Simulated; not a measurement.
# Se4Mo2H4S2, a composed functional: a self-consistent calculation at fixed positions

Program: an electronic-structure code (development build), plane waves with its own PAW datasets. The cell is a stack of two films. It was generated, and needn't be a real material.

## Input

Lengths are in Å, energies in eV and positions fractional. Keys for the starting density, mixing and convergence are left out.

```yaml
crystal:
  lattice:
    - [3.766133, 0.059161, 0.051175]
    - [1.9343, 3.249132, 0.047202]
    - [0.26712, 0.130279, 19.688918]
  atoms:
    - { symbol: Se, position: [0.258943, 0.141957, 0.049534] }
    - { symbol: Se, position: [0.55535, 0.454331, 0.329938] }
    - { symbol: Se, position: [0.197932, 0.145071, 0.198051] }
    - { symbol: Se, position: [0.606727, 0.434031, 0.472608] }
    - { symbol: Mo, position: [0.242828, 0.081126, 0.40123] }
    - { symbol: Mo, position: [0.635282, 0.318429, 0.147944] }
    - { symbol: H, position: [0.93364, 0.507547, 0.698684] }
    - { symbol: H, position: [0.175691, 0.875677, 0.926019] }
    - { symbol: H, position: [0.258085, 0.789438, 0.601388] }
    - { symbol: H, position: [0.425649, 0.244933, 0.81012] }
    - { symbol: S, position: [0.498085, 0.275032, 0.662157] }
    - { symbol: S, position: [0.940587, 0.534187, 0.85984] }
kpoints:
  mp_grid: { grid: [6, 6, 1], shift: [0.0, 0.0, 0.5] }
magnetization:
  spin_polarized: false
scf:
  occupations: { method: fermi_dirac }
  lower_state_search: "off"
hamiltonian:
  pseudopotentials: { kind: paw }
  xc:
    exchange: { pbe: { weight: 1.0, kappa: 0.522, mu: 0.2339 } }
    correlation: pbesol
basis:
  ecutwfc: 420
```

## Result

- Free energy: -33699.8258 eV per cell, -2808.3188 eV per atom (its zero depends on the PAW datasets)
- Energy extrapolated to zero smearing: -33699.7222 eV per cell
- Valence electrons: 108
- k-points at the start of the run: 20
- Spin: not polarised

Electrons near each atom are the smooth valence density's integral over a sphere (radii in Å: Se 1.40, Mo 1.40, H 0.66, S 1.32). The spheres may overlap, only waves up to 11 Å⁻¹ are summed, and the values aren't ionic charges.

| Atom | Electrons |
|---|---|
| Se 1 | 14.78 |
| Se 2 | 15.14 |
| Se 3 | 15.68 |
| Se 4 | 15.13 |
| Mo 5 | 12.66 |
| Mo 6 | 12.94 |
| H 7 | 0.43 |
| H 8 | 0.39 |
| H 9 | 0.42 |
| H 10 | 0.46 |
| S 11 | 4.89 |
| S 12 | 4.87 |

Long-wave Fourier components of the smooth valence density, as its integral over the cell times exp(-iG·r), in electrons:

| h k l | d, Å | Re | Im |
|---|---|---|---|
| 0 0 1 | 19.682 | -5.22 | -43.0 |
| 0 0 2 | 9.841 | 2.86 | 0.13 |
| 0 0 3 | 6.561 | -8.45 | -21.9 |
| 0 0 4 | 4.921 | -12.4 | 11.3 |
| 0 0 5 | 3.937 | 3.84 | -8.52 |
| 1 1 0 | 3.294 | 9.09 | -22.6 |
| 0 0 6 | 3.280 | 21.6 | -10.9 |
| 1 1 1 | 3.265 | -38.1 | -9.58 |
| 1 1 -1 | 3.233 | -4.51 | 9.07 |
| 0 1 0 | 3.218 | -6.74 | -39.0 |
| 1 0 0 | 3.205 | -21.5 | -13.4 |
| 0 1 1 | 3.182 | -5.70 | -6.61 |
| 1 0 1 | 3.172 | 5.06 | -0.63 |
| 0 1 -1 | 3.170 | 36.5 | -3.23 |

This state isn't known to be the ground state.
